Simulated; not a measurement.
# N2Sm4S3, a composed functional: a self-consistent calculation at fixed positions

Program: an electronic-structure code (development build), plane waves with its own PAW datasets. The cell is a slab in vacuum. It was generated, and needn't be a real material.

## Input

Lengths are in Å, energies in eV and positions fractional. Keys for the starting density, mixing and convergence are left out.

```yaml
crystal:
  lattice:
    - [8.62861, 0.0, 0.0]
    - [-1.049239, 7.835789, 0.0]
    - [0.0, 0.0, 18.2289382]
  atoms:
    - { symbol: "N", position: [0.733579, 0.416574, 0.53370844] }
    - { symbol: "N", position: [0.990457, 0.663918, 0.46629156] }
    - { symbol: Sm, position: [0.582367, 0.174614, 0.49837468] }
    - { symbol: Sm, position: [0.136291, 0.904673, 0.49603408] }
    - { symbol: S, position: [0.441202, 0.812646, 0.49294566] }
    - { symbol: S, position: [0.282908, 0.268407, 0.50673788] }
    - { symbol: S, position: [0.865947, 0.032899, 0.49997419] }
    - { symbol: Sm, position: [0.730876, 0.674345, 0.49392946] }
    - { symbol: Sm, position: [0.986104, 0.394693, 0.50173716] }
kpoints:
  mp_grid: { grid: [2, 3, 1], shift: [0.5, 0.5, 0.0] }
magnetization:
  spin_polarized: false
scf:
  occupations: { method: fermi_dirac }
hamiltonian:
  pseudopotentials: { kind: paw }
  xc: { exchange: r2scan, correlation: pbe }
efield:
  axis: 3
  dipole_correction: true
basis:
  ecutwfc: 500
```

## Result

- Free energy: -36507.4237 eV per cell, -4056.3804 eV per atom (its zero depends on the PAW datasets)
- Energy extrapolated to zero smearing: -36507.1347 eV per cell
- Valence electrons: 92
- k-points at the start of the run: 3
- Spin: not polarised

Electrons near each atom are the smooth valence density's integral over a sphere (radii in Å: N 1.02, Sm 1.40, S 1.32). The spheres may overlap, only waves up to 11 Å⁻¹ are summed, and the values aren't ionic charges.

| Atom | Electrons |
|---|---|
| N 1 | 4.85 |
| N 2 | 4.84 |
| Sm 3 | 13.65 |
| Sm 4 | 13.70 |
| S 5 | 5.31 |
| S 6 | 5.31 |
| S 7 | 5.42 |
| Sm 8 | 13.78 |
| Sm 9 | 13.75 |

Long-wave Fourier components of the smooth valence density, as its integral over the cell times exp(-iG·r), in electrons:

| h k l | d, Å | Re | Im |
|---|---|---|---|
| 0 0 1 | 18.229 | -90.0 | -0.96 |
| 0 0 2 | 9.114 | 84.5 | 1.82 |
| 1 0 0 | 8.552 | 11.2 | 13.5 |
| 0 1 0 | 7.836 | 0.45 | -0.42 |
| 1 0 1 | 7.742 | -11.6 | -14.2 |
| 1 0 -1 | 7.742 | -10.3 | -12.3 |
| 0 1 1 | 7.199 | 2.13 | -0.30 |
| 0 1 -1 | 7.199 | -3.19 | 1.21 |
| 1 0 2 | 6.237 | 11.4 | 14.3 |
| 1 0 -2 | 6.237 | 9.15 | 10.6 |
| 1 -1 0 | 6.202 | -8.21 | -18.5 |
| 0 0 3 | 6.076 | -76.2 | -2.52 |
| 0 1 2 | 5.942 | -4.22 | 0.87 |
| 0 1 -2 | 5.942 | 5.73 | -1.95 |

This state isn't known to be the ground state.
